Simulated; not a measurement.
# CrK3O8, PBE +U: a self-consistent calculation at fixed positions

Program: an electronic-structure code (development build), plane waves with its own PAW datasets. The cell is strained, with displaced atoms. It was generated, and needn't be a real material.

## Input

Lengths are in Å, energies in eV and positions fractional. Keys for the starting density, mixing and convergence are left out.

```yaml
crystal:
  lattice:
    - [-3.29164, 3.338127, 3.693347]
    - [3.318109, -3.280915, 3.666174]
    - [3.248635, 3.23791, -3.64278]
  atoms:
    - { symbol: Cr, position: [0.008221, 0.987022, 0.992359], spin: 3.0 }
    - { symbol: K, position: [0.514393, 0.514806, 0.007279], spin: 0.0 }
    - { symbol: K, position: [0.762345, 0.2606, 0.497688], spin: 0.0 }
    - { symbol: K, position: [0.269055, 0.754979, 0.502331], spin: 0.0 }
    - { symbol: O, position: [0.326011, 0.322503, 0.300456], spin: 0.0 }
    - { symbol: O, position: [0.703485, 0.957791, 0.002626], spin: 0.0 }
    - { symbol: O, position: [0.054346, 0.038204, 0.717979], spin: 0.0 }
    - { symbol: O, position: [0.930936, 0.672471, 0.980407], spin: 0.0 }
    - { symbol: O, position: [0.203752, 0.214635, 0.387866], spin: 0.0 }
    - { symbol: O, position: [0.788935, 0.225879, 0.985256], spin: 0.0 }
    - { symbol: O, position: [0.81517, 0.838101, 0.602752], spin: 0.0 }
    - { symbol: O, position: [0.168174, 0.77507, 0.969095], spin: 0.0 }
kpoints:
  mp_grid: { grid: [4, 4, 4], shift: [0.5, 0.0, 0.5] }
magnetization:
  spin_polarized: true
scf:
  occupations: { method: cold, width: 0.0199 }
  lower_state_search: "off"
hamiltonian:
  pseudopotentials: { kind: paw }
  xc: pbe
  hubbard:
    projectors: all-electron-ortho-atomic
    sites: [{ species: Cr, l: d, u_eff: 6.84 }]
basis:
  ecutwfc: 420
```

## Result

- Free energy: -12515.1798 eV per cell, -1042.9317 eV per atom (its zero depends on the PAW datasets)
- Energy extrapolated to zero smearing: -12515.1798 eV per cell
- Valence electrons: 89
- k-points at the start of the run: 32
- Spin: collinear
- Total spin moment of the cell: about 1.0 μB

Electrons near each atom are the smooth valence density's integral over a sphere (radii in Å: Cr 1.40, K 1.40, O 0.95). The spheres may overlap, only waves up to 11 Å⁻¹ are summed, and the values aren't ionic charges. The spin moments are the program's own, from other spheres that don't overlap.

| Atom | Electrons | Spin moment, μB |
|---|---|---|
| Cr 1 | 16.30 | 1.40 |
| K 2 | 7.88 | 0.00 |
| K 3 | 7.91 | 0.00 |
| K 4 | 7.90 | 0.00 |
| O 5 | 6.14 | -0.13 |
| O 6 | 5.63 | -0.07 |
| O 7 | 5.94 | -0.10 |
| O 8 | 5.79 | -0.04 |
| O 9 | 6.18 | -0.08 |
| O 10 | 5.50 | -0.06 |
| O 11 | 5.96 | -0.05 |
| O 12 | 5.80 | -0.03 |

Eigenvalues of the Hubbard occupation matrices (spin up; spin down):

- Cr 1 3d: 0.33 0.48 0.55 0.70 0.98; 0.12 0.23 0.27 0.32 0.36

Long-wave Fourier components of the smooth valence density, as its integral over the cell times exp(-iG·r), in electrons:

| h k l | d, Å | Re | Im |
|---|---|---|---|
| 1 0 0 | 4.941 | 17.9 | 1.32 |
| 0 1 0 | 4.917 | 15.6 | 0.93 |
| 1 0 -1 | 4.882 | 17.5 | 0.17 |
| 0 1 -1 | 4.866 | 16.5 | 0.61 |
| 1 -1 0 | 4.677 | 16.0 | -1.56 |
| 0 0 1 | 4.616 | 14.6 | 2.24 |
| 1 1 -1 | 3.679 | 11.0 | -1.59 |
| 1 -1 1 | 3.288 | 9.61 | -4.45 |
| 1 -1 -1 | 3.283 | 7.09 | -2.42 |
| 2 0 -1 | 2.900 | 19.0 | -11.3 |
| 1 1 0 | 2.900 | 20.8 | 7.44 |
| 0 2 -1 | 2.884 | 19.2 | -9.80 |
| 1 1 -2 | 2.855 | 21.5 | 6.90 |
| 2 -1 0 | 2.753 | 0.12 | -13.4 |

This state isn't known to be the ground state.
